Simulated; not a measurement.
# Nb4Si8Co4, a composed functional: a self-consistent calculation at fixed positions

Program: an electronic-structure code (development build), plane waves with its own PAW datasets. The cell is a known structure type with other elements put in, then strained and with its atoms displaced. It was generated, and needn't be a real material.

## Input

Lengths are in Å, energies in eV and positions fractional. Keys for the starting density, mixing and convergence are left out.

```yaml
crystal:
  lattice:
    - [7.05156, -0.022599, -0.021376]
    - [-0.011667, 3.61898, -0.018326]
    - [-0.028991, -0.048145, 9.353651]
  atoms:
    - { symbol: Nb, position: [0.138746, 0.233778, 0.126124] }
    - { symbol: Nb, position: [0.362602, 0.764545, 0.629167] }
    - { symbol: Nb, position: [0.630477, 0.258081, 0.371725] }
    - { symbol: Nb, position: [0.874744, 0.752227, 0.864877] }
    - { symbol: Si, position: [0.176816, 0.249116, 0.811741] }
    - { symbol: Si, position: [0.317134, 0.747674, 0.315006] }
    - { symbol: Si, position: [0.68144, 0.265456, 0.687141] }
    - { symbol: Si, position: [0.841329, 0.743775, 0.186969] }
    - { symbol: Si, position: [0.243625, 0.253785, 0.404479] }
    - { symbol: Si, position: [0.256117, 0.730661, 0.909307] }
    - { symbol: Si, position: [0.739219, 0.274466, 0.094173] }
    - { symbol: Si, position: [0.768149, 0.75108, 0.596329] }
    - { symbol: Co, position: [0.970469, 0.238224, 0.619134] }
    - { symbol: Co, position: [0.496137, 0.782674, 0.122879] }
    - { symbol: Co, position: [0.490875, 0.243796, 0.878762] }
    - { symbol: Co, position: [0.001257, 0.779672, 0.376158] }
kpoints:
  mp_grid: { grid: [3, 5, 2], shift: [0.5, 0.5, 0.0] }
magnetization:
  spin_polarized: false
scf:
  occupations: { method: methfessel_paxton, width: 0.0388 }
  lower_state_search: "off"
hamiltonian:
  pseudopotentials: { kind: paw }
  xc: { exchange: { slater: 0.47, rpbe: 0.53 }, correlation: pbe }
basis:
  ecutwfc: 420
```

## Result

- Free energy: -43217.6366 eV per cell, -2701.1023 eV per atom (its zero depends on the PAW datasets)
- Energy extrapolated to zero smearing: -43217.6367 eV per cell
- Valence electrons: 152
- k-points at the start of the run: 16
- Spin: not polarised

Electrons near each atom are the smooth valence density's integral over a sphere (radii in Å: Nb 1.40, Si 1.40, Co 1.39). The spheres may overlap, only waves up to 11 Å⁻¹ are summed, and the values aren't ionic charges.

| Atom | Electrons |
|---|---|
| Nb 1 | 11.20 |
| Nb 2 | 11.13 |
| Nb 3 | 11.14 |
| Nb 4 | 11.21 |
| Si 5 | 4.21 |
| Si 6 | 4.32 |
| Si 7 | 4.36 |
| Si 8 | 4.25 |
| Si 9 | 4.12 |
| Si 10 | 4.12 |
| Si 11 | 3.97 |
| Si 12 | 4.22 |
| Co 13 | 17.08 |
| Co 14 | 16.79 |
| Co 15 | 16.85 |
| Co 16 | 16.96 |

Long-wave Fourier components of the smooth valence density, as its integral over the cell times exp(-iG·r), in electrons:

| h k l | d, Å | Re | Im |
|---|---|---|---|
| 0 0 1 | 9.353 | -0.27 | 0.02 |
| 1 0 0 | 7.051 | 0.61 | 0.34 |
| 1 0 -1 | 5.647 | -21.8 | -4.01 |
| 1 0 1 | 5.614 | -25.7 | -3.04 |
| 0 0 2 | 4.677 | -3.14 | -0.07 |
| 1 0 -2 | 3.909 | 9.97 | -0.80 |
| 1 0 2 | 3.886 | -10.7 | -0.22 |
| 0 1 0 | 3.619 | 7.43 | -0.44 |
| 2 0 0 | 3.526 | 40.3 | 7.38 |
| 0 1 -1 | 3.387 | -16.7 | 2.21 |
| 0 1 1 | 3.363 | 16.6 | -2.40 |
| 2 0 -1 | 3.306 | 22.6 | -1.33 |
| 2 0 1 | 3.292 | -20.8 | -3.02 |
| 1 -1 0 | 3.228 | -1.65 | -2.69 |

This state isn't known to be the ground state.
